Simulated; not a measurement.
# SnSe, r2SCAN: a self-consistent calculation at fixed positions

Program: an electronic-structure code (development build), plane waves with its own PAW datasets. The cell is a crystal's, with a point defect. It was generated, and needn't be a real material.

## Input

Lengths are in Å, energies in eV and positions fractional. Keys for the starting density, mixing and convergence are left out.

```yaml
crystal:
  lattice:
    - [1.948443, 3.323972, 0.015866]
    - [-1.916861, 3.305738, -0.041014]
    - [0.091582, -0.023377, 6.42204]
  atoms:
    - { symbol: Sn, position: [0.908463, 0.062229, 0.975453] }
    - { symbol: Se, position: [0.299697, 0.387624, 0.206558] }
kpoints:
  mp_grid: { grid: [5, 5, 3], shift: [0.0, 0.0, 0.5] }
magnetization:
  spin_polarized: false
scf:
  occupations: { method: fermi_dirac }
  lower_state_search: "off"
hamiltonian:
  pseudopotentials: { kind: paw }
  xc: r2scan
basis:
  ecutwfc: 500
```

## Result

- Free energy: -11517.2900 eV per cell, -5758.6450 eV per atom (its zero depends on the PAW datasets)
- Energy extrapolated to zero smearing: -11517.2899 eV per cell
- Valence electrons: 30
- k-points at the start of the run: 38
- Spin: not polarised

Electrons near each atom are the smooth valence density's integral over a sphere (radii in Å: Sn 1.40, Se 1.40). The spheres may overlap, only waves up to 11 Å⁻¹ are summed, and the values aren't ionic charges.

| Atom | Electrons |
|---|---|
| Sn 1 | 12.19 |
| Se 2 | 15.08 |

Long-wave Fourier components of the smooth valence density, as its integral over the cell times exp(-iG·r), in electrons:

| h k l | d, Å | Re | Im |
|---|---|---|---|
| 0 0 1 | 6.420 | 15.8 | -12.1 |
| 1 0 0 | 3.352 | 3.91 | -6.34 |
| 0 1 0 | 3.324 | -0.65 | -10.9 |
| 1 1 0 | 3.315 | 4.25 | 12.3 |
| 0 0 2 | 3.210 | -1.55 | -3.29 |
| 1 0 1 | 2.998 | -4.85 | 5.86 |
| 0 1 -1 | 2.987 | 11.4 | -14.2 |
| 1 1 -1 | 2.954 | -2.68 | -1.09 |
| 1 0 -1 | 2.946 | 16.3 | -2.84 |
| 1 1 1 | 2.936 | 16.0 | 9.42 |
| 0 1 1 | 2.918 | -1.16 | 4.14 |
| 1 0 2 | 2.344 | 1.88 | 13.8 |
| 0 1 -2 | 2.343 | 13.7 | -2.79 |
| 1 1 -2 | 2.315 | 4.82 | -9.63 |

This state isn't known to be the ground state.
